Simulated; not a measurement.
# Li4As4, PBE: a self-consistent calculation at fixed positions

Program: an electronic-structure code (development build), plane waves with its own PAW datasets. The cell is a crystal's, with a point defect. It was generated, and needn't be a real material.

## Input

Lengths are in Å, energies in eV and positions fractional. Keys for the starting density, mixing and convergence are left out.

```yaml
crystal:
  lattice:
    - [-2.628882, 0.008103, 2.590345]
    - [2.622732, -5.254601, 2.567989]
    - [2.642148, 5.290222, 2.619817]
  atoms:
    - { symbol: Li, position: [0.992334, 0.97971, 0.978395] }
    - { symbol: Li, position: [0.961838, 0.512144, 0.500462] }
    - { symbol: As, position: [0.484095, 0.028769, 0.484924] }
    - { symbol: Li, position: [0.543839, 0.497622, 0.010324] }
    - { symbol: As, position: [0.079422, 0.263152, 0.757032] }
    - { symbol: As, position: [0.021393, 0.745825, 0.234184] }
    - { symbol: As, position: [0.520419, 0.266508, 0.257007] }
    - { symbol: Li, position: [0.483215, 0.740755, 0.729188] }
kpoints:
  mp_grid: { grid: [5, 3, 3], shift: [0.0, 0.5, 0.0] }
magnetization:
  spin_polarized: false
scf:
  occupations: { method: fermi_dirac }
  lower_state_search: "off"
hamiltonian:
  pseudopotentials: { kind: paw }
  xc: pbe
basis:
  ecutwfc: 420
```

## Result

- Free energy: -20243.6407 eV per cell, -2530.4551 eV per atom (its zero depends on the PAW datasets)
- Energy extrapolated to zero smearing: -20243.5961 eV per cell
- Valence electrons: 72
- k-points at the start of the run: 23
- Spin: not polarised

Electrons near each atom are the smooth valence density's integral over a sphere (radii in Å: Li 1.40, As 1.40). The spheres may overlap, only waves up to 11 Å⁻¹ are summed, and the values aren't ionic charges.

| Atom | Electrons |
|---|---|
| Li 1 | 2.73 |
| Li 2 | 2.87 |
| As 3 | 14.05 |
| Li 4 | 2.97 |
| As 5 | 14.01 |
| As 6 | 13.96 |
| As 7 | 13.96 |
| Li 8 | 2.48 |

Long-wave Fourier components of the smooth valence density, as its integral over the cell times exp(-iG·r), in electrons:

| h k l | d, Å | Re | Im |
|---|---|---|---|
| 0 0 1 | 6.080 | -9.76 | -12.1 |
| 0 1 0 | 6.025 | 7.53 | -12.8 |
| 0 1 -1 | 5.272 | -20.6 | 3.60 |
| 0 1 1 | 3.695 | 0.20 | 2.73 |
| 1 0 0 | 3.690 | -1.06 | -5.69 |
| 0 1 -2 | 3.186 | 5.71 | 4.79 |
| 1 0 -1 | 3.168 | 5.56 | -7.94 |
| 1 -1 0 | 3.167 | -5.84 | -13.4 |
| 0 2 -1 | 3.162 | -8.34 | -3.41 |
| 1 0 1 | 3.141 | 15.6 | 9.36 |
| 1 1 0 | 3.127 | -10.3 | 10.2 |
| 0 0 2 | 3.040 | -16.4 | 1.45 |
| 1 -1 1 | 3.030 | -16.3 | 9.20 |
| 1 1 -1 | 3.017 | -14.8 | 7.37 |

This state isn't known to be the ground state.
